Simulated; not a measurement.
# Sb4Ag2Ce2, PBE +U: a self-consistent calculation at fixed positions

Program: an electronic-structure code (development build), plane waves with its own PAW datasets. The cell is strained, with displaced atoms. It was generated, and needn't be a real material.

## Input

Lengths are in Å, energies in eV and positions fractional. Keys for the starting density, mixing and convergence are left out.

```yaml
crystal:
  lattice:
    - [4.348351, -0.002254, -0.019016]
    - [-0.002254, 4.323162, 0.008313]
    - [-0.04672, 0.020424, 10.723651]
  atoms:
    - { symbol: Sb, position: [0.750083, 0.239496, 0.014827], spin: 0.0 }
    - { symbol: Sb, position: [0.28707, 0.830166, 0.995659], spin: 0.0 }
    - { symbol: Ag, position: [0.711969, 0.262302, 0.506556], spin: 0.0 }
    - { symbol: Ag, position: [0.244789, 0.763797, 0.505333], spin: 0.0 }
    - { symbol: Sb, position: [0.25888, 0.262986, 0.679189], spin: 0.0 }
    - { symbol: Sb, position: [0.785079, 0.759762, 0.315583], spin: 0.0 }
    - { symbol: Ce, position: [0.266971, 0.250846, 0.22196], spin: 1.0 }
    - { symbol: Ce, position: [0.752553, 0.72581, 0.75454], spin: -1.0 }
kpoints:
  mp_grid: { grid: [4, 4, 2], shift: [0.5, 0.5, 0.5] }
magnetization:
  spin_polarized: true
scf:
  occupations: { method: fermi_dirac }
hamiltonian:
  pseudopotentials: { kind: paw }
  xc: pbe
  hubbard: { projectors: atomic, sites: [{ species: Ce, l: f, u_eff: 2.39 }] }
basis:
  ecutwfc: 420
```

## Result

- Free energy: -54273.5462 eV per cell, -6784.1933 eV per atom (its zero depends on the PAW datasets)
- Energy extrapolated to zero smearing: -54273.5069 eV per cell
- Valence electrons: 122
- k-points at the start of the run: 16
- Spin: collinear
- Total spin moment of the cell: about 0.0 μB

Electrons near each atom are the smooth valence density's integral over a sphere (radii in Å: Sb 1.40, Ag 1.40, Ce 1.40). The spheres may overlap, only waves up to 11 Å⁻¹ are summed, and the values aren't ionic charges. The spin moments are the program's own, from other spheres that don't overlap.

| Atom | Electrons | Spin moment, μB |
|---|---|---|
| Sb 1 | 13.24 | 0.00 |
| Sb 2 | 13.22 | 0.00 |
| Ag 3 | 18.08 | 0.00 |
| Ag 4 | 18.08 | 0.00 |
| Sb 5 | 13.29 | 0.01 |
| Sb 6 | 13.20 | -0.01 |
| Ce 7 | 9.39 | 0.96 |
| Ce 8 | 9.34 | -0.98 |

Long-wave Fourier components of the smooth valence density, as its integral over the cell times exp(-iG·r), in electrons:

| h k l | d, Å | Re | Im |
|---|---|---|---|
| 0 0 1 | 10.723 | -17.8 | 0.39 |
| 0 0 2 | 5.362 | 24.5 | -7.10 |
| 1 0 0 | 4.348 | -4.59 | -0.35 |
| 0 1 0 | 4.323 | 4.96 | -1.48 |
| 1 0 -1 | 4.042 | -7.73 | 2.22 |
| 1 0 1 | 4.017 | 7.18 | -2.03 |
| 0 1 1 | 4.015 | 11.3 | -4.35 |
| 0 1 -1 | 4.004 | 0.52 | 0.40 |
| 0 0 3 | 3.574 | 7.64 | 1.39 |
| 1 0 -2 | 3.392 | 8.66 | -3.29 |
| 0 1 2 | 3.372 | -13.0 | -0.63 |
| 1 0 2 | 3.363 | -19.9 | 1.34 |
| 0 1 -2 | 3.359 | 25.7 | -2.90 |
| 1 -1 0 | 3.067 | -15.5 | -9.84 |

This state isn't known to be the ground state. An open f shell has many self-consistent states, and a run often ends in a higher one.
